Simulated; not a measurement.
# NOI2, B3LYP5: a self-consistent calculation at fixed positions

Program: an electronic-structure code (development build), plane waves with its own PAW datasets. The system is an isolated atom, molecule or cluster in a periodic box.

## Input

Lengths are in Å, energies in eV and positions fractional. Keys for the starting density, mixing and convergence are left out.

```yaml
crystal:
  lattice:
    - [14.401547, 0.0, 0.0]
    - [0.0, 13.154713, 0.0]
    - [0.0, 0.0, 14.181187]
  atoms:
    - { symbol: "N", position: [0.527044924, 0.464126034, 0.524667591] }
    - { symbol: O, position: [0.575986795, 0.522300475, 0.580664212] }
    - { symbol: I, position: [0.587080512, 0.452056952, 0.419335788] }
    - { symbol: I, position: [0.412919488, 0.547943048, 0.519374548] }
kpoints:
  mp_grid: { grid: [1, 1, 1], shift: [0, 0, 0] }
magnetization:
  spin_polarized: true
scf:
  occupations: { method: methfessel_paxton, width: 0.0548 }
hamiltonian:
  pseudopotentials: { kind: paw }
  xc: b3lyp5
basis:
  ecutwfc: 420
```

## Result

- Free energy: -15990.7596 eV per cell, -3997.6899 eV per atom (its zero depends on the PAW datasets)
- Valence electrons: 45
- k-points at the start of the run: 1
- Spin: collinear
- Total spin moment of the cell: about -1.0 μB

Electrons near each atom are the smooth valence density's integral over a sphere (radii in Å: N 1.02, O 0.95, I 1.40). The spheres may overlap, only waves up to 11 Å⁻¹ are summed, and the values aren't ionic charges. The spin moments are the program's own, from other spheres that don't overlap.

| Atom | Electrons | Spin moment, μB |
|---|---|---|
| N 1 | 5.70 | -0.15 |
| O 2 | 5.82 | -0.33 |
| I 3 | 15.64 | -0.01 |
| I 4 | 15.19 | -0.02 |

Long-wave Fourier components of the smooth valence density, as its integral over the cell times exp(-iG·r), in electrons:

| h k l | d, Å | Re | Im |
|---|---|---|---|
| 1 0 0 | 14.402 | -38.3 | 3.59 |
| 0 0 1 | 14.181 | -40.8 | -2.28 |
| 0 1 0 | 13.155 | -42.0 | -0.25 |
| 1 0 1 | 10.105 | 38.3 | -0.53 |
| 1 0 -1 | 10.105 | 31.2 | -3.92 |
| 1 1 0 | 9.713 | 40.5 | -3.15 |
| 1 -1 0 | 9.713 | 31.1 | -3.74 |
| 0 1 1 | 9.644 | 35.0 | 1.73 |
| 0 1 -1 | 9.644 | 41.2 | -2.15 |
| 1 1 1 | 8.013 | -37.4 | -0.18 |
| 1 1 -1 | 8.013 | -36.2 | 4.70 |
| 1 -1 1 | 8.013 | -34.1 | 1.67 |
| 1 -1 -1 | 8.013 | -22.4 | 2.46 |
| 2 0 0 | 7.201 | 21.6 | -6.18 |

This state isn't known to be the ground state.
